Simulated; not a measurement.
# Mn2P2, PBE: a self-consistent calculation at fixed positions

Program: an electronic-structure code (development build), plane waves with its own PAW datasets. The cell is a known structure type with other elements put in, at an estimated volume. It was generated, and needn't be a real material.

## Input

Lengths are in Å, energies in eV and positions fractional. Keys for the starting density, mixing and convergence are left out.

```yaml
crystal:
  lattice:
    - [2.69849217, 2.69849217, 0.0]
    - [-2.69849217, 2.69849217, 0.0]
    - [0.0, 0.0, 5.39698435]
  atoms:
    - { symbol: Mn, position: [0.0, 0.0, 0.0], spin: 4.0 }
    - { symbol: Mn, position: [0.5, 0.5, 0.5], spin: 4.0 }
    - { symbol: P, position: [0.5, 0.0, 0.25] }
    - { symbol: P, position: [0.0, 0.5, 0.75] }
kpoints:
  mp_grid: { grid: [5, 5, 4], shift: [0.5, 0.5, 0.5] }
magnetization:
  spin_polarized: true
scf:
  occupations: { method: fermi_dirac, width: 0.018 }
hamiltonian:
  pseudopotentials: { kind: paw }
  xc: pbe
basis:
  ecutwfc: 420
```

## Result

- Free energy: -9308.8785 eV per cell, -2327.2196 eV per atom (its zero depends on the PAW datasets)
- Energy extrapolated to zero smearing: -9308.8763 eV per cell
- Valence electrons: 40
- k-points at the start of the run: 12
- Spin: collinear
- Total spin moment of the cell: about 6.2 μB

Electrons near each atom are the smooth valence density's integral over a sphere (radii in Å: Mn 1.40, P 1.39). The spheres may overlap, only waves up to 11 Å⁻¹ are summed, and the values aren't ionic charges. The spin moments are the program's own, from other spheres that don't overlap.

| Atom | Electrons | Spin moment, μB |
|---|---|---|
| Mn 1 | 14.46 | 2.99 |
| Mn 2 | 14.46 | 2.99 |
| P 3 | 4.70 | -0.15 |
| P 4 | 4.70 | -0.15 |

Long-wave Fourier components of the smooth valence density, as the integral over the cell of the density times exp(-iG·r), in electrons:

| h k l | d, Å | Re | Im |
|---|---|---|---|
| 0 1 1 | 3.116 | 21.1 | -3.84 |
| 0 1 -1 | 3.116 | 21.1 | 3.84 |
| 1 0 1 | 3.116 | 21.1 | 3.84 |
| 1 0 -1 | 3.116 | 21.1 | -3.84 |
| 0 0 2 | 2.699 | 16.6 | 0.00 |
| 1 1 0 | 2.699 | 16.6 | 0.00 |
| 1 -1 0 | 2.699 | 16.6 | 0.00 |
| 1 1 2 | 1.908 | 14.7 | 0.00 |
| 1 1 -2 | 1.908 | 14.7 | 0.00 |
| 1 -1 2 | 1.908 | 14.7 | 0.00 |
| 1 -1 -2 | 1.908 | 14.7 | 0.00 |
| 0 2 0 | 1.908 | 14.7 | 0.00 |
| 2 0 0 | 1.908 | 14.7 | 0.00 |
| 0 1 3 | 1.627 | 11.7 | -0.31 |

This state isn't known to be the ground state.
